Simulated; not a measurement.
# SrNiO3, a composed functional: a self-consistent calculation at fixed positions

Program: an electronic-structure code (development build), plane waves with its own PAW datasets. The cell is a known structure type with other elements put in, at an estimated volume. It was generated, and needn't be a real material.

## Input

Lengths are in Å, energies in eV and positions fractional. Keys for the starting density, mixing and convergence are left out.

```yaml
crystal:
  lattice:
    - [3.85907, 0.0, 0.0]
    - [0.0, 3.85907, 0.0]
    - [0.0, 0.0, 3.85907]
  atoms:
    - { symbol: Sr, position: [0.0, 0.0, 0.0], spin: 0.0 }
    - { symbol: Ni, position: [0.5, 0.5, 0.5], spin: 2.0 }
    - { symbol: O, position: [0.5, 0.5, 0.0], spin: 0.0 }
    - { symbol: O, position: [0.0, 0.5, 0.5], spin: 0.0 }
    - { symbol: O, position: [0.5, 0.0, 0.5], spin: 0.0 }
kpoints:
  mp_grid: { grid: [5, 5, 5], shift: [0, 0, 0] }
magnetization:
  spin_polarized: true
scf:
  occupations: { method: fermi_dirac, width: 0.0811 }
hamiltonian:
  pseudopotentials: { kind: paw }
  xc: { preset: r2scan0, exx: 0.153 }
basis:
  ecutwfc: 500
```

## Result

- Free energy: -11104.1976 eV per cell, -2220.8395 eV per atom (its zero depends on the PAW datasets)
- Energy extrapolated to zero smearing: -11104.1923 eV per cell
- Valence electrons: 46
- k-points at the start of the run: 10
- Spin: collinear
- Total spin moment of the cell: about 0.0 μB

Electrons near each atom are the smooth valence density's integral over a sphere (radii in Å: Sr 1.40, Ni 1.38, O 0.95). The spheres may overlap, only waves up to 11 Å⁻¹ are summed, and the values aren't ionic charges. The spin moments are the program's own, from other spheres that don't overlap.

| Atom | Electrons | Spin moment, μB |
|---|---|---|
| Sr 1 | 7.97 | 0.01 |
| Ni 2 | 18.41 | 1.11 |
| O 3 | 5.64 | -0.41 |
| O 4 | 5.65 | -0.36 |
| O 5 | 5.65 | -0.36 |

Long-wave Fourier components of the smooth valence density, as the integral over the cell of the density times exp(-iG·r), in electrons:

| h k l | d, Å | Re | Im |
|---|---|---|---|
| 0 0 1 | 3.859 | -13.8 | 0.00 |
| 0 1 0 | 3.859 | -13.8 | 0.00 |
| 1 0 0 | 3.859 | -13.8 | 0.00 |
| 0 1 1 | 2.729 | 12.6 | 0.00 |
| 0 1 -1 | 2.729 | 12.6 | 0.00 |
| 1 0 1 | 2.729 | 12.6 | 0.00 |
| 1 0 -1 | 2.729 | 12.6 | 0.00 |
| 1 1 0 | 2.729 | 12.6 | 0.00 |
| 1 -1 0 | 2.729 | 12.6 | 0.00 |
| 1 1 1 | 2.228 | 1.99 | 0.00 |
| 1 1 -1 | 2.228 | 1.99 | 0.00 |
| 1 -1 1 | 2.228 | 1.99 | 0.00 |
| 1 -1 -1 | 2.228 | 1.99 | 0.00 |
| 0 0 2 | 1.929 | 20.8 | 0.00 |

This state isn't known to be the ground state.
